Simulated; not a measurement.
# In5CoHo, r2SCAN: a self-consistent calculation at fixed positions

Program: an electronic-structure code (development build), plane waves with its own PAW datasets. The cell is strained, with displaced atoms. It was generated, and needn't be a real material.

## Input

Lengths are in Å, energies in eV and positions fractional. Keys for the starting density, mixing and convergence are left out.

```yaml
crystal:
  lattice:
    - [4.531998, 0.030223, 0.058689]
    - [0.030223, 4.573807, 0.093572]
    - [0.095655, 0.15251, 7.5485]
  atoms:
    - { symbol: In, position: [0.98313, 0.512141, 0.302167] }
    - { symbol: In, position: [0.481682, 0.98965, 0.296859] }
    - { symbol: In, position: [0.013652, 0.49368, 0.700212] }
    - { symbol: In, position: [0.510841, 0.000499, 0.686647] }
    - { symbol: Co, position: [0.982053, 0.99843, 0.508487] }
    - { symbol: In, position: [0.515076, 0.507545, 0.002306] }
    - { symbol: Ho, position: [0.0044, 0.005918, 0.993438] }
kpoints:
  mp_grid: { grid: [4, 4, 3], shift: [0.5, 0.0, 0.5] }
magnetization:
  spin_polarized: false
scf:
  occupations: { method: cold, width: 0.1552 }
hamiltonian:
  pseudopotentials: { kind: paw }
  xc: r2scan
basis:
  ecutwfc: 500
```

## Result

- Free energy: -44520.3429 eV per cell, -6360.0490 eV per atom (its zero depends on the PAW datasets)
- Energy extrapolated to zero smearing: -44520.3167 eV per cell
- Valence electrons: 103
- k-points at the start of the run: 24
- Spin: not polarised

Electrons near each atom are the smooth valence density's integral over a sphere (radii in Å: In 1.40, Co 1.39, Ho 1.40). The spheres may overlap, only waves up to 11 Å⁻¹ are summed, and the values aren't ionic charges.

| Atom | Electrons |
|---|---|
| In 1 | 11.50 |
| In 2 | 11.51 |
| In 3 | 11.53 |
| In 4 | 11.56 |
| Co 5 | 16.64 |
| In 6 | 11.52 |
| Ho 7 | 18.97 |

Long-wave Fourier components of the smooth valence density, as its integral over the cell times exp(-iG·r), in electrons:

| h k l | d, Å | Re | Im |
|---|---|---|---|
| 0 0 1 | 7.542 | -0.50 | 1.14 |
| 0 1 0 | 4.571 | 21.8 | 0.97 |
| 1 0 0 | 4.531 | 21.7 | 1.89 |
| 0 1 1 | 3.981 | -6.51 | 0.62 |
| 1 0 1 | 3.928 | -7.08 | 0.71 |
| 1 0 -1 | 3.841 | -7.08 | -3.06 |
| 0 1 -1 | 3.841 | -9.68 | -1.74 |
| 0 0 2 | 3.771 | 10.3 | -1.69 |
| 1 1 0 | 3.238 | 3.03 | -1.19 |
| 1 -1 0 | 3.198 | 3.25 | 0.77 |
| 1 1 1 | 3.027 | 16.0 | -2.11 |
| 0 1 2 | 2.968 | 18.1 | -2.02 |
| 1 -1 -1 | 2.955 | 21.1 | -2.74 |
| 1 0 2 | 2.935 | 17.8 | 3.35 |

This state isn't known to be the ground state.
